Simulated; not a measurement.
# F6CdPt, a composed functional: a self-consistent calculation at fixed positions

Program: an electronic-structure code (development build), plane waves with its own PAW datasets. The cell is a slab in vacuum. It was generated, and needn't be a real material.

## Input

Lengths are in Å, energies in eV and positions fractional. Keys for the starting density, mixing and convergence are left out.

```yaml
crystal:
  lattice:
    - [5.790229, 0.0, 0.0]
    - [-2.285515, 4.561078, 0.0]
    - [0.0, 0.0, 12.153714]
  atoms:
    - { symbol: F, position: [0.017815, 0.936627, 0.330862] }
    - { symbol: F, position: [0.841802, 0.845459, 0.079822] }
    - { symbol: F, position: [0.928388, 0.402186, 0.21463] }
    - { symbol: F, position: [0.405636, 0.493326, 0.271547] }
    - { symbol: F, position: [0.341541, 0.966998, 0.168246] }
    - { symbol: F, position: [0.203095, 0.345436, 0.022985] }
    - { symbol: Cd, position: [0.606341, 0.390794, 0.123062] }
    - { symbol: Pt, position: [0.238076, 0.727971, 0.300999] }
kpoints:
  mp_grid: { grid: [4, 4, 1], shift: [0.5, 0.0, 0.0] }
magnetization:
  spin_polarized: false
scf:
  occupations: { method: fermi_dirac, width: 0.0233 }
  lower_state_search: "off"
hamiltonian:
  pseudopotentials: { kind: paw }
  xc: { exchange: r2scan, correlation: pbe }
basis:
  ecutwfc: 500
```

## Result

- Free energy: -25651.3373 eV per cell, -3206.4172 eV per atom (its zero depends on the PAW datasets)
- Energy extrapolated to zero smearing: -25651.3221 eV per cell
- Valence electrons: 80
- k-points at the start of the run: 8
- Spin: not polarised

Electrons near each atom are the smooth valence density's integral over a sphere (radii in Å: F 0.96, Cd 1.40, Pt 1.40). The spheres may overlap, only waves up to 11 Å⁻¹ are summed, and the values aren't ionic charges.

| Atom | Electrons |
|---|---|
| F 1 | 6.67 |
| F 2 | 6.59 |
| F 3 | 6.66 |
| F 4 | 6.78 |
| F 5 | 6.72 |
| F 6 | 6.50 |
| Cd 7 | 18.50 |
| Pt 8 | 16.87 |

Long-wave Fourier components of the smooth valence density, as its integral over the cell times exp(-iG·r), in electrons:

| h k l | d, Å | Re | Im |
|---|---|---|---|
| 0 0 1 | 12.154 | 22.1 | -59.8 |
| 0 0 2 | 6.077 | -21.3 | -17.1 |
| 1 0 0 | 5.177 | -3.03 | -11.8 |
| 1 0 1 | 4.763 | -18.0 | 12.1 |
| 1 0 -1 | 4.763 | 3.14 | 6.01 |
| 1 -1 0 | 4.591 | 0.69 | -13.1 |
| 0 1 0 | 4.561 | -13.8 | 3.39 |
| 1 -1 1 | 4.295 | -2.45 | -0.81 |
| 1 -1 -1 | 4.295 | 20.7 | -13.5 |
| 0 1 1 | 4.270 | -1.89 | -3.25 |
| 0 1 -1 | 4.270 | -15.6 | -23.1 |
| 0 0 3 | 4.051 | 4.78 | -1.61 |
| 1 0 2 | 3.941 | 19.0 | 25.2 |
| 1 0 -2 | 3.941 | -17.3 | -2.10 |

This state isn't known to be the ground state.
